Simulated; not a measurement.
# Ni2Ga4Nd2Pd3LuB, PBE: a self-consistent calculation at fixed positions

Program: an electronic-structure code (development build), plane waves with its own PAW datasets. The cell is a stack of two films. It was generated, and needn't be a real material.

## Input

Lengths are in Å, energies in eV and positions fractional. Keys for the starting density, mixing and convergence are left out.

```yaml
crystal:
  lattice:
    - [4.042099, 0.022393, -0.011679]
    - [0.022554, 4.000311, -0.012701]
    - [-0.038051, -0.041088, 13.05997]
  atoms:
    - { symbol: Ni, position: [0.940372, 0.812172, 0.444792] }
    - { symbol: Ni, position: [0.951014, 0.811045, 0.223476] }
    - { symbol: Ga, position: [0.948601, 0.310158, 0.332864] }
    - { symbol: Nd, position: [0.450845, 0.315461, 0.152231] }
    - { symbol: Nd, position: [0.442437, 0.309856, 0.51748] }
    - { symbol: Ga, position: [0.952092, 0.820235, 0.615413] }
    - { symbol: Ga, position: [0.938616, 0.814395, 0.051769] }
    - { symbol: Ga, position: [0.448556, 0.826789, 0.333322] }
    - { symbol: Pd, position: [0.776138, 0.984354, 0.757564] }
    - { symbol: Pd, position: [0.282604, 0.483606, 0.758572] }
    - { symbol: Pd, position: [0.278698, 0.983028, 0.904943] }
    - { symbol: Lu, position: [0.779543, 0.474239, 0.908838] }
    - { symbol: B, position: [0.284712, 0.969711, 0.756256] }
kpoints:
  mp_grid: { grid: [5, 5, 2], shift: [0.0, 0.5, 0.5] }
magnetization:
  spin_polarized: false
scf:
  occupations: { method: fermi_dirac }
  lower_state_search: "off"
hamiltonian:
  pseudopotentials: { kind: paw }
  xc: pbe
basis:
  ecutwfc: 420
```

## Result

- Free energy: -77280.7931 eV per cell, -5944.6764 eV per atom (its zero depends on the PAW datasets)
- Energy extrapolated to zero smearing: -77280.1433 eV per cell
- Valence electrons: 198
- k-points at the start of the run: 25
- Spin: not polarised

Electrons near each atom are the smooth valence density's integral over a sphere (radii in Å: Ni 1.38, Ga 1.40, Nd 1.40, Pd 1.40, Lu 1.40, B 1.15). The spheres may overlap, only waves up to 11 Å⁻¹ are summed, and the values aren't ionic charges.

| Atom | Electrons |
|---|---|
| Ni 1 | 17.92 |
| Ni 2 | 17.93 |
| Ga 3 | 12.26 |
| Nd 4 | 11.61 |
| Nd 5 | 11.61 |
| Ga 6 | 12.72 |
| Ga 7 | 12.45 |
| Ga 8 | 12.25 |
| Pd 9 | 18.07 |
| Pd 10 | 17.83 |
| Pd 11 | 17.73 |
| Lu 12 | 23.18 |
| B 13 | 3.71 |

Long-wave Fourier components of the smooth valence density, as its integral over the cell times exp(-iG·r), in electrons:

| h k l | d, Å | Re | Im |
|---|---|---|---|
| 0 0 1 | 13.060 | 7.48 | 10.4 |
| 0 0 2 | 6.530 | -16.2 | 32.6 |
| 0 0 3 | 4.353 | -10.7 | 4.40 |
| 1 0 0 | 4.042 | 32.0 | 15.4 |
| 0 1 0 | 4.000 | 10.5 | 29.2 |
| 1 0 -1 | 3.867 | -7.59 | 13.4 |
| 1 0 1 | 3.855 | -2.16 | -6.84 |
| 0 1 -1 | 3.831 | -18.3 | -1.35 |
| 0 1 1 | 3.818 | 1.86 | -11.9 |
| 1 0 -2 | 3.446 | 6.70 | 7.11 |
| 1 0 2 | 3.428 | -1.53 | 4.25 |
| 0 1 -2 | 3.421 | -7.63 | 5.83 |
| 0 1 2 | 3.401 | -0.19 | -4.65 |
| 0 0 4 | 3.265 | 3.61 | 13.2 |

This state isn't known to be the ground state.
